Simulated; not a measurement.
# Hg8Lu4Cd2, r2SCAN: a self-consistent calculation at fixed positions

Program: an electronic-structure code (development build), plane waves with its own PAW datasets. The cell is a known structure type with other elements put in, then strained and with its atoms displaced. It was generated, and needn't be a real material.

## Input

Lengths are in Å, energies in eV and positions fractional. Keys for the starting density, mixing and convergence are left out.

```yaml
crystal:
  lattice:
    - [0.016497, 5.506273, 5.63648]
    - [5.581065, -0.011403, 5.664381]
    - [5.623435, 5.576544, -0.053774]
  atoms:
    - { symbol: Hg, position: [0.367448, 0.382967, 0.354252] }
    - { symbol: Hg, position: [0.375402, 0.850104, 0.853125] }
    - { symbol: Hg, position: [0.350436, 0.385767, 0.89924] }
    - { symbol: Hg, position: [0.891018, 0.394954, 0.886651] }
    - { symbol: Hg, position: [0.889786, 0.36769, 0.364257] }
    - { symbol: Hg, position: [0.846291, 0.874566, 0.884481] }
    - { symbol: Hg, position: [0.386937, 0.858958, 0.374899] }
    - { symbol: Hg, position: [0.870239, 0.863383, 0.381364] }
    - { symbol: Lu, position: [0.651733, 0.614111, 0.606012] }
    - { symbol: Lu, position: [0.120495, 0.599812, 0.645632] }
    - { symbol: Lu, position: [0.632764, 0.623762, 0.117713] }
    - { symbol: Lu, position: [0.641359, 0.112837, 0.608585] }
    - { symbol: Cd, position: [0.993873, 0.985844, 0.002346] }
    - { symbol: Cd, position: [0.214417, 0.262337, 0.269291] }
kpoints:
  mp_grid: { grid: [3, 3, 3], shift: [0.0, 0.0, 0.0] }
magnetization:
  spin_polarized: false
scf:
  occupations: { method: cold, width: 0.1646 }
  lower_state_search: "off"
hamiltonian:
  pseudopotentials: { kind: paw }
  xc: r2scan
basis:
  ecutwfc: 500
```

## Result

- Free energy: -186125.3937 eV per cell, -13294.6710 eV per atom (its zero depends on the PAW datasets)
- Energy extrapolated to zero smearing: -186125.3908 eV per cell
- Valence electrons: 300
- k-points at the start of the run: 14
- Spin: not polarised

Electrons near each atom are the smooth valence density's integral over a sphere (radii in Å: Hg 1.40, Lu 1.40, Cd 1.40). The spheres may overlap, only waves up to 11 Å⁻¹ are summed, and the values aren't ionic charges.

| Atom | Electrons |
|---|---|
| Hg 1 | 18.87 |
| Hg 2 | 18.80 |
| Hg 3 | 18.80 |
| Hg 4 | 18.92 |
| Hg 5 | 19.25 |
| Hg 6 | 18.91 |
| Hg 7 | 18.77 |
| Hg 8 | 18.90 |
| Lu 9 | 23.00 |
| Lu 10 | 23.06 |
| Lu 11 | 23.07 |
| Lu 12 | 22.91 |
| Cd 13 | 19.16 |
| Cd 14 | 19.82 |

Long-wave Fourier components of the smooth valence density, as its integral over the cell times exp(-iG·r), in electrons:

| h k l | d, Å | Re | Im |
|---|---|---|---|
| 0 0 1 | 6.537 | -12.8 | 8.60 |
| 0 1 0 | 6.471 | -24.4 | 19.4 |
| 1 1 1 | 6.454 | -12.5 | -11.5 |
| 1 0 0 | 6.428 | -2.74 | 18.7 |
| 1 1 0 | 5.677 | -14.6 | -0.40 |
| 0 1 1 | 5.594 | -12.3 | 4.67 |
| 1 0 1 | 5.546 | 2.22 | -1.96 |
| 0 1 -1 | 3.996 | 30.6 | 2.67 |
| 1 0 -1 | 3.993 | 30.1 | -5.06 |
| 1 2 1 | 3.975 | 30.9 | 10.9 |
| 1 1 2 | 3.959 | 29.5 | -1.00 |
| 2 1 1 | 3.939 | 31.1 | -8.14 |
| 1 -1 0 | 3.918 | 30.4 | 17.7 |
| 1 1 -1 | 3.433 | 42.4 | -28.6 |

This state isn't known to be the ground state.
